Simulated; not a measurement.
# Hg3Tm, a composed functional: a self-consistent calculation at fixed positions

Program: an electronic-structure code (development build), plane waves with its own PAW datasets. The cell is a known structure type with other elements put in, then strained and with its atoms displaced. It was generated, and needn't be a real material.

## Input

Lengths are in Å, energies in eV and positions fractional. Keys for the starting density, mixing and convergence are left out.

```yaml
crystal:
  lattice:
    - [4.678231, -0.059495, -0.05708]
    - [-0.059495, 4.749986, -0.056701]
    - [-0.05708, -0.056701, 4.733723]
  atoms:
    - { symbol: Hg, position: [0.012246, 0.497839, 0.50285] }
    - { symbol: Hg, position: [0.487836, 0.961206, 0.514029] }
    - { symbol: Hg, position: [0.472836, 0.489322, 0.027633] }
    - { symbol: Tm, position: [0.041824, 0.992244, 0.032573] }
kpoints:
  mp_grid: { grid: [4, 4, 4], shift: [0.5, 0.5, 0.5] }
magnetization:
  spin_polarized: false
scf:
  occupations: { method: cold, width: 0.0718 }
  lower_state_search: standard
hamiltonian:
  pseudopotentials: { kind: paw }
  xc: { exchange: r2scan, correlation: pbe }
basis:
  ecutwfc: 500
```

## Result

- Free energy: -54398.8190 eV per cell, -13599.7047 eV per atom (its zero depends on the PAW datasets)
- Energy extrapolated to zero smearing: -54398.8192 eV per cell
- Valence electrons: 83
- k-points at the start of the run: 32
- Spin: not polarised

Electrons near each atom are the smooth valence density's integral over a sphere (radii in Å: Hg 1.40, Tm 1.40). The spheres may overlap, only waves up to 11 Å⁻¹ are summed, and the values aren't ionic charges.

| Atom | Electrons |
|---|---|
| Hg 1 | 18.57 |
| Hg 2 | 18.59 |
| Hg 3 | 18.59 |
| Tm 4 | 20.78 |

Long-wave Fourier components of the smooth valence density, as its integral over the cell times exp(-iG·r), in electrons:

| h k l | d, Å | Re | Im |
|---|---|---|---|
| 0 1 0 | 4.748 | 2.33 | 3.54 |
| 0 0 1 | 4.732 | 2.22 | -4.99 |
| 1 0 0 | 4.676 | 2.38 | -10.2 |
| 0 1 -1 | 3.393 | 3.64 | -3.09 |
| 1 -1 0 | 3.375 | 2.40 | -0.25 |
| 1 0 -1 | 3.368 | 3.67 | -2.56 |
| 0 1 1 | 3.311 | 3.10 | -3.30 |
| 1 1 0 | 3.290 | 3.01 | -3.75 |
| 1 0 1 | 3.286 | 1.34 | -6.35 |
| 1 -1 -1 | 2.748 | 49.1 | -0.18 |
| 1 -1 1 | 2.747 | 47.2 | -12.3 |
| 1 1 -1 | 2.745 | 47.7 | 8.54 |
| 1 1 1 | 2.659 | 46.6 | -3.56 |
| 0 2 0 | 2.374 | 41.9 | 7.54 |

This state isn't known to be the ground state.
